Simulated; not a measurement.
# Tm2As4Cu2, PBE: a self-consistent calculation at fixed positions

Program: an electronic-structure code (development build), plane waves with its own PAW datasets. The cell is disordered. It was generated, and needn't be a real material.

## Input

Lengths are in Å, energies in eV and positions fractional. Keys for the starting density, mixing and convergence are left out.

```yaml
crystal:
  lattice:
    - [4.904142, -0.084609, -0.152114]
    - [0.601172, 6.054565, -0.032721]
    - [-0.369482, -0.160376, 5.165577]
  atoms:
    - { symbol: Tm, position: [0.848975, 0.627581, 0.247022] }
    - { symbol: Tm, position: [0.386567, 0.278898, 0.268049] }
    - { symbol: As, position: [0.867641, 0.155881, 0.016528] }
    - { symbol: As, position: [0.763243, 0.503915, 0.733555] }
    - { symbol: As, position: [0.324641, 0.828923, 0.233138] }
    - { symbol: As, position: [0.553311, 0.911824, 0.72613] }
    - { symbol: Cu, position: [0.261169, 0.59279, 0.690945] }
    - { symbol: Cu, position: [0.926477, 0.145933, 0.541029] }
kpoints:
  mp_grid: { grid: [4, 3, 4], shift: [0.5, 0.0, 0.5] }
magnetization:
  spin_polarized: false
scf:
  occupations: { method: fermi_dirac }
  lower_state_search: "off"
hamiltonian:
  pseudopotentials: { kind: paw }
  xc: pbe
basis:
  ecutwfc: 420
```

## Result

- Free energy: -58499.0797 eV per cell, -7312.3850 eV per atom (its zero depends on the PAW datasets)
- Energy extrapolated to zero smearing: -58498.7317 eV per cell
- Valence electrons: 144
- k-points at the start of the run: 24
- Spin: not polarised

Electrons near each atom are the smooth valence density's integral over a sphere (radii in Å: Tm 1.40, As 1.40, Cu 1.40). The spheres may overlap, only waves up to 11 Å⁻¹ are summed, and the values aren't ionic charges.

| Atom | Electrons |
|---|---|
| Tm 1 | 21.09 |
| Tm 2 | 20.97 |
| As 3 | 14.17 |
| As 4 | 14.34 |
| As 5 | 14.13 |
| As 6 | 14.03 |
| Cu 7 | 18.48 |
| Cu 8 | 18.47 |

Long-wave Fourier components of the smooth valence density, as its integral over the cell times exp(-iG·r), in electrons:

| h k l | d, Å | Re | Im |
|---|---|---|---|
| 0 1 0 | 6.060 | -10.1 | -1.65 |
| 0 0 1 | 5.151 | -13.8 | -7.62 |
| 1 0 0 | 4.867 | 2.62 | 8.50 |
| 0 1 -1 | 3.995 | 9.19 | 4.20 |
| 1 1 0 | 3.948 | 2.87 | -6.92 |
| 0 1 1 | 3.858 | -4.39 | -0.39 |
| 1 0 -1 | 3.726 | 5.39 | 5.79 |
| 1 -1 0 | 3.658 | -9.80 | 9.10 |
| 1 0 1 | 3.376 | -10.8 | 6.02 |
| 1 1 -1 | 3.302 | -9.24 | -19.0 |
| 1 -1 -1 | 3.060 | 34.2 | 9.53 |
| 0 2 0 | 3.030 | -8.15 | -30.3 |
| 1 1 1 | 2.989 | 2.55 | 16.9 |
| 1 -1 1 | 2.911 | -40.9 | -25.2 |

This state isn't known to be the ground state.
